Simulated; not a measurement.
# CdYb, a composed functional: a self-consistent calculation at fixed positions

Program: an electronic-structure code (development build), plane waves with its own PAW datasets. The cell is a known structure type with other elements put in, at an estimated volume. It was generated, and needn't be a real material.

## Input

Lengths are in Å, energies in eV and positions fractional. Keys for the starting density, mixing and convergence are left out.

```yaml
crystal:
  lattice:
    - [3.779763, 0.0, 0.0]
    - [0.0, 3.779763, 0.0]
    - [0.0, 0.0, 3.779763]
  atoms:
    - { symbol: Cd, position: [0.0, 0.0, 0.0] }
    - { symbol: Yb, position: [0.5, 0.5, 0.5] }
kpoints:
  mp_grid: { grid: [5, 5, 5], shift: [0.0, 0.0, 0.0] }
magnetization:
  spin_polarized: false
scf:
  occupations: { method: gaussian, width: 0.1459 }
  lower_state_search: "off"
hamiltonian:
  pseudopotentials: { kind: paw }
  xc: { exchange: { b88: 0.53, pbe: 0.47 }, correlation: pbe }
basis:
  ecutwfc: 420
```

## Result

- Free energy: -22078.2186 eV per cell, -11039.1093 eV per atom (its zero depends on the PAW datasets)
- Energy extrapolated to zero smearing: -22078.2032 eV per cell
- Valence electrons: 44
- k-points at the start of the run: 10
- Spin: not polarised

Electrons near each atom are the smooth valence density's integral over a sphere (radii in Å: Cd 1.40, Yb 1.40). The spheres may overlap, only waves up to 11 Å⁻¹ are summed, and the values aren't ionic charges.

| Atom | Electrons |
|---|---|
| Cd 1 | 18.79 |
| Yb 2 | 22.00 |

Long-wave Fourier components of the smooth valence density, as its integral over the cell times exp(-iG·r), in electrons:

| h k l | d, Å | Re | Im |
|---|---|---|---|
| 0 0 1 | 3.780 | -3.06 | 0.00 |
| 0 1 0 | 3.780 | -3.06 | 0.00 |
| 1 0 0 | 3.780 | -3.06 | 0.00 |
| 0 1 1 | 2.673 | 27.6 | 0.00 |
| 0 1 -1 | 2.673 | 27.6 | 0.00 |
| 1 0 1 | 2.673 | 27.6 | 0.00 |
| 1 0 -1 | 2.673 | 27.6 | 0.00 |
| 1 1 0 | 2.673 | 27.6 | 0.00 |
| 1 -1 0 | 2.673 | 27.6 | 0.00 |
| 1 1 1 | 2.182 | -2.96 | 0.00 |
| 1 1 -1 | 2.182 | -2.96 | 0.00 |
| 1 -1 1 | 2.182 | -2.96 | 0.00 |
| 1 -1 -1 | 2.182 | -2.96 | 0.00 |
| 0 0 2 | 1.890 | 19.8 | 0.00 |

This state isn't known to be the ground state.
